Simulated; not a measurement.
# NbRu3, PBEsol: a self-consistent calculation at fixed positions

Program: an electronic-structure code (development build), plane waves with its own PAW datasets. The cell matches entry 2310239 of the Crystallography Open Database, at 0.978 times its volume per atom.

## Input

Lengths are in Å, energies in eV and positions fractional. Keys for the starting density, mixing and convergence are left out.

```yaml
crystal:
  lattice:
    - [3.85159174, 0.0, 0.0]
    - [0.0, 3.85159174, 0.0]
    - [0.0, 0.0, 3.85159174]
  atoms:
    - { symbol: Nb, position: [0.0, 0.0, 0.0], spin: 1, spin_axis: [0.0, 0.0, 1.0] }
    - { symbol: Ru, position: [0.0, 0.5, 0.5], spin: 2, spin_axis: [0.0, 0.0, 1.0] }
    - { symbol: Ru, position: [0.5, 0.0, 0.5], spin: 2, spin_axis: [0.0, 0.0, 1.0] }
    - { symbol: Ru, position: [0.5, 0.5, 0.0], spin: 2, spin_axis: [0.0, 0.0, 1.0] }
kpoints:
  mp_grid: { grid: [5, 5, 5], shift: [0.0, 0.0, 0.0] }
magnetization:
  noncollinear: true
  spin_orbit: false
scf:
  occupations: { method: fermi_dirac }
hamiltonian:
  pseudopotentials: { kind: paw }
  xc: pbesol
basis:
  ecutwfc: 420
```

## Result

- Free energy: -21945.4936 eV per cell, -5486.3734 eV per atom (its zero depends on the PAW datasets)
- Energy extrapolated to zero smearing: -21945.4090 eV per cell
- Valence electrons: 61
- k-points at the start of the run: 10
- Spin: spinor wavefunctions, with every site's spin moment under 0.01 μB

Electrons near each atom are the smooth valence density's integral over a sphere (radii in Å: Nb 1.40, Ru 1.40). The spheres may overlap, only waves up to 11 Å⁻¹ are summed, and the values aren't ionic charges.

| Atom | Electrons |
|---|---|
| Nb 1 | 11.65 |
| Ru 2 | 15.43 |
| Ru 3 | 15.43 |
| Ru 4 | 15.43 |

Long-wave Fourier components of the smooth valence density, as its integral over the cell times exp(-iG·r), in electrons:

| h k l | d, Å | Re | Im |
|---|---|---|---|
| 0 0 1 | 3.852 | -3.07 | 0.00 |
| 0 1 0 | 3.852 | -3.07 | 0.00 |
| 1 0 0 | 3.852 | -3.07 | 0.00 |
| 0 1 1 | 2.724 | -2.74 | 0.00 |
| 0 1 -1 | 2.724 | -2.74 | 0.00 |
| 1 0 1 | 2.724 | -2.74 | 0.00 |
| 1 0 -1 | 2.724 | -2.74 | 0.00 |
| 1 1 0 | 2.724 | -2.74 | 0.00 |
| 1 -1 0 | 2.724 | -2.74 | 0.00 |
| 1 1 1 | 2.224 | 24.7 | 0.00 |
| 1 1 -1 | 2.224 | 24.7 | 0.00 |
| 1 -1 1 | 2.224 | 24.7 | 0.00 |
| 1 -1 -1 | 2.224 | 24.7 | 0.00 |
| 0 0 2 | 1.926 | 19.5 | 0.00 |

This state isn't known to be the ground state.
